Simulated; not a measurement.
# BaCd, a composed functional: a self-consistent calculation at fixed positions

Program: an electronic-structure code (development build), plane waves with its own PAW datasets. The cell is a known structure type with other elements put in, at an estimated volume. It was generated, and needn't be a real material.

## Input

Lengths are in Å, energies in eV and positions fractional. Keys for the starting density, mixing and convergence are left out.

```yaml
crystal:
  lattice:
    - [4.125291, 0.0, 0.0]
    - [0.0, 4.125291, 0.0]
    - [0.0, 0.0, 4.125291]
  atoms:
    - { symbol: Ba, position: [0.5, 0.5, 0.5] }
    - { symbol: Cd, position: [0.0, 0.0, 0.0] }
kpoints:
  mp_grid: { grid: [3, 3, 3], shift: [0, 0, 0] }
magnetization:
  spin_polarized: false
scf:
  occupations: { method: fermi_dirac }
hamiltonian:
  pseudopotentials: { kind: paw }
  xc:
    exchange: pbe
    correlation: pbe
    exx: [{ coeff: 0.239, omega: 0.717 }, { coeff: 0.039 }]
basis:
  ecutwfc: 420
```

## Result

The hybrid ran on the mesh above. Its free energy and density were then corrected to a 4×4×4 mesh, by adding the change that a PBE run showed between the two meshes.

- Free energy: -14212.0819 eV per cell, -7106.0409 eV per atom (its zero depends on the PAW datasets)
- Valence electrons: 30
- k-points at the start of the run: 4
- Spin: not polarised

Electrons near each atom are the smooth valence density's integral over a sphere (radii in Å: Ba 1.40, Cd 1.40). The spheres may overlap, only waves up to 11 Å⁻¹ are summed, and the values aren't ionic charges.

| Atom | Electrons |
|---|---|
| Ba 1 | 7.37 |
| Cd 2 | 18.73 |

Long-wave Fourier components of the smooth valence density, as its integral over the cell times exp(-iG·r), in electrons:

| h k l | d, Å | Re | Im |
|---|---|---|---|
| 0 0 1 | 4.125 | 10.7 | 0.00 |
| 0 1 0 | 4.125 | 10.7 | 0.00 |
| 1 0 0 | 4.125 | 10.7 | 0.00 |
| 0 1 1 | 2.917 | 16.4 | 0.00 |
| 0 1 -1 | 2.917 | 16.4 | 0.00 |
| 1 0 1 | 2.917 | 16.4 | 0.00 |
| 1 0 -1 | 2.917 | 16.4 | 0.00 |
| 1 1 0 | 2.917 | 16.4 | 0.00 |
| 1 -1 0 | 2.917 | 16.4 | 0.00 |
| 1 1 1 | 2.382 | 9.08 | 0.00 |
| 1 1 -1 | 2.382 | 9.08 | 0.00 |
| 1 -1 1 | 2.382 | 9.08 | 0.00 |
| 1 -1 -1 | 2.382 | 9.08 | 0.00 |
| 0 0 2 | 2.063 | 10.7 | 0.00 |

This state isn't known to be the ground state.
